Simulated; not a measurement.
# Pt2LaGe2, PBE: a self-consistent calculation at fixed positions

Program: an electronic-structure code (development build), plane waves with its own PAW datasets. The cell is a known structure type with other elements put in, at an estimated volume. It was generated, and needn't be a real material.

## Input

Lengths are in Å, energies in eV and positions fractional. Keys for the starting density, mixing and convergence are left out.

```yaml
crystal:
  lattice:
    - [0.0, 4.331009, 0.0]
    - [4.331009, 0.0, 0.0]
    - [2.165504, 2.165504, -5.068235]
  atoms:
    - { symbol: Pt, position: [0.75, 0.25, 0.5] }
    - { symbol: Pt, position: [0.25, 0.75, 0.5] }
    - { symbol: La, position: [0.0, 0.0, 0.0] }
    - { symbol: Ge, position: [0.369, 0.369, 0.262] }
    - { symbol: Ge, position: [0.631, 0.631, 0.738] }
kpoints:
  mp_grid: { grid: [5, 5, 4], shift: [0.0, 0.0, 0.0] }
magnetization:
  spin_polarized: false
scf:
  occupations: { method: cold, width: 0.0825 }
  lower_state_search: "off"
hamiltonian:
  pseudopotentials: { kind: paw }
  xc: pbe
basis:
  ecutwfc: 420
```

## Result

- Free energy: -39890.1932 eV per cell, -7978.0386 eV per atom (its zero depends on the PAW datasets)
- Energy extrapolated to zero smearing: -39890.1934 eV per cell
- Valence electrons: 75
- k-points at the start of the run: 33
- Spin: not polarised

Electrons near each atom are the smooth valence density's integral over a sphere (radii in Å: Pt 1.40, La 1.40, Ge 1.40). The spheres may overlap, only waves up to 11 Å⁻¹ are summed, and the values aren't ionic charges.

| Atom | Electrons |
|---|---|
| Pt 1 | 17.21 |
| Pt 2 | 17.21 |
| La 3 | 8.21 |
| Ge 4 | 13.34 |
| Ge 5 | 13.34 |

Long-wave Fourier components of the smooth valence density, as its integral over the cell times exp(-iG·r), in electrons:

| h k l | d, Å | Re | Im |
|---|---|---|---|
| 0 0 1 | 5.068 | -24.3 | 0.00 |
| 0 1 0 | 3.983 | -9.16 | 0.00 |
| 0 1 1 | 3.983 | -9.17 | 0.00 |
| 1 0 0 | 3.983 | -9.16 | 0.00 |
| 1 0 1 | 3.983 | -9.17 | 0.00 |
| 1 -1 0 | 3.062 | 1.41 | 0.00 |
| 1 1 1 | 3.062 | 1.42 | 0.00 |
| 0 1 2 | 2.664 | 17.2 | 0.00 |
| 1 0 2 | 2.664 | 17.2 | 0.00 |
| 0 1 -1 | 2.664 | 17.2 | 0.00 |
| 1 0 -1 | 2.664 | 17.2 | 0.00 |
| 1 -1 1 | 2.621 | 20.6 | 0.00 |
| 1 -1 -1 | 2.621 | 20.6 | 0.00 |
| 1 1 0 | 2.621 | 20.6 | 0.00 |

This state isn't known to be the ground state.
